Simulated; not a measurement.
# CoLaO3, a composed functional: a self-consistent calculation at fixed positions

Program: an electronic-structure code (development build), plane waves with its own PAW datasets. The cell is a known structure type with other elements put in, then strained and with its atoms displaced. It was generated, and needn't be a real material.

## Input

Lengths are in Å, energies in eV and positions fractional. Keys for the starting density, mixing and convergence are left out.

```yaml
crystal:
  lattice:
    - [3.78808, 0.016622, -0.008672]
    - [0.016622, 3.769405, 0.004072]
    - [-0.008672, 0.004072, 3.776623]
  atoms:
    - { symbol: Co, position: [0.514037, 0.494481, 0.513471], spin: 3.0 }
    - { symbol: La, position: [0.980947, 0.952294, 0.982755] }
    - { symbol: O, position: [0.454583, 0.503376, 0.989547] }
    - { symbol: O, position: [0.984574, 0.497759, 0.484411] }
    - { symbol: O, position: [0.489715, 0.00086, 0.507232] }
kpoints:
  mp_grid: { grid: [5, 5, 5], shift: [0.0, 0.0, 0.0] }
magnetization:
  spin_polarized: true
scf:
  occupations: { method: fermi_dirac, width: 0.0231 }
hamiltonian:
  pseudopotentials: { kind: paw }
  xc: { exchange: r2scan, correlation: pbe }
basis:
  ecutwfc: 500
```

## Result

- Free energy: -13105.8149 eV per cell, -2621.1630 eV per atom (its zero depends on the PAW datasets)
- Energy extrapolated to zero smearing: -13105.8149 eV per cell
- Valence electrons: 46
- k-points at the start of the run: 63
- Spin: collinear, with every site's spin moment under 0.01 μB

Electrons near each atom are the smooth valence density's integral over a sphere (radii in Å: Co 1.39, La 1.40, O 0.95). The spheres may overlap, only waves up to 11 Å⁻¹ are summed, and the values aren't ionic charges.

| Atom | Electrons |
|---|---|
| Co 1 | 18.17 |
| La 2 | 8.17 |
| O 3 | 5.80 |
| O 4 | 5.81 |
| O 5 | 5.79 |

Long-wave Fourier components of the smooth valence density, as the integral over the cell of the density times exp(-iG·r), in electrons:

| h k l | d, Å | Re | Im |
|---|---|---|---|
| 1 0 0 | 3.788 | -13.0 | 0.61 |
| 0 0 1 | 3.777 | -13.2 | 1.83 |
| 0 1 0 | 3.769 | -13.4 | 1.19 |
| 1 1 0 | 2.684 | 10.3 | 1.06 |
| 1 0 -1 | 2.681 | 10.8 | -0.47 |
| 0 1 1 | 2.671 | 10.4 | 1.19 |
| 1 0 1 | 2.668 | 10.8 | -3.50 |
| 0 1 -1 | 2.665 | 10.5 | 1.86 |
| 1 -1 0 | 2.660 | 10.3 | -1.40 |
| 1 1 -1 | 2.189 | 1.80 | 1.36 |
| 1 1 1 | 2.186 | 1.54 | 4.31 |
| 1 -1 -1 | 2.180 | 1.74 | 1.04 |
| 1 -1 1 | 2.170 | 1.80 | 3.97 |
| 2 0 0 | 1.894 | 17.9 | 1.07 |

This state isn't known to be the ground state.
